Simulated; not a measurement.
# InPd2Er, r2SCAN +U: a self-consistent calculation at fixed positions

Program: an electronic-structure code (development build), plane waves with its own PAW datasets. The cell matches entry 1524286 of the Crystallography Open Database, at 0.994 times its volume per atom.

## Input

Lengths are in Å, energies in eV and positions fractional. Keys for the starting density, mixing and convergence are left out.

```yaml
crystal:
  lattice:
    - [0.0, 3.33295812, 3.33295812]
    - [3.33295812, 0.0, 3.33295812]
    - [3.33295812, 3.33295812, 0.0]
  atoms:
    - { symbol: In, position: [0.0, 0.0, 0.0] }
    - { symbol: Pd, position: [0.25, 0.25, 0.25] }
    - { symbol: Pd, position: [0.75, 0.75, 0.75] }
    - { symbol: Er, position: [0.5, 0.5, 0.5] }
kpoints:
  mp_grid: { grid: [5, 5, 5], shift: [0.0, 0.0, 0.0] }
magnetization:
  spin_polarized: true
scf:
  occupations: { method: fermi_dirac }
hamiltonian:
  pseudopotentials: { kind: paw }
  xc: r2scan
  hubbard:
    projectors: all-electron-ortho-atomic
    sites:
      - { species: Er, l: f, u: 4.69, j: 0.88 }
      - { species: Pd, l: d, u: 3.64, j: 0.79 }
basis:
  ecutwfc: 500
```

## Result

- Free energy: -31685.9283 eV per cell, -7921.4821 eV per atom (its zero depends on the PAW datasets)
- Energy extrapolated to zero smearing: -31685.8938 eV per cell
- Valence electrons: 71
- k-points at the start of the run: 63 (the crystal's symmetry wasn't imposed)
- Spin: collinear
- Total spin moment of the cell: about 3.2 μB

Electrons near each atom are the smooth valence density's integral over a sphere (radii in Å: In 1.40, Pd 1.40, Er 1.40). The spheres may overlap, only waves up to 11 Å⁻¹ are summed, and the values aren't ionic charges. The spin moments are the program's own, from other spheres that don't overlap.

| Atom | Electrons | Spin moment, μB |
|---|---|---|
| In 1 | 11.56 | 0.01 |
| Pd 2 | 17.46 | 0.00 |
| Pd 3 | 17.46 | 0.00 |
| Er 4 | 19.85 | 3.06 |

Long-wave Fourier components of the smooth valence density, as its integral over the cell times exp(-iG·r), in electrons:

| h k l | d, Å | Re | Im |
|---|---|---|---|
| 0 1 0 | 3.849 | -7.37 | 0.00 |
| 1 0 0 | 3.849 | -7.37 | 0.00 |
| 0 0 1 | 3.849 | -7.37 | 0.00 |
| 1 1 1 | 3.849 | -7.37 | 0.00 |
| 0 1 1 | 3.333 | -1.83 | 0.00 |
| 1 0 1 | 3.333 | -1.83 | 0.00 |
| 1 1 0 | 3.333 | -1.83 | 0.00 |
| 0 1 -1 | 2.357 | 36.2 | 0.00 |
| 1 0 -1 | 2.357 | 36.2 | 0.00 |
| 1 2 1 | 2.357 | 36.2 | 0.00 |
| 1 -1 0 | 2.357 | 36.2 | 0.00 |
| 2 1 1 | 2.357 | 36.2 | 0.00 |
| 1 1 2 | 2.357 | 36.2 | 0.00 |
| 0 2 1 | 2.010 | -5.37 | 0.00 |

This state isn't known to be the ground state. An open f shell has many self-consistent states, and a run often ends in a higher one.
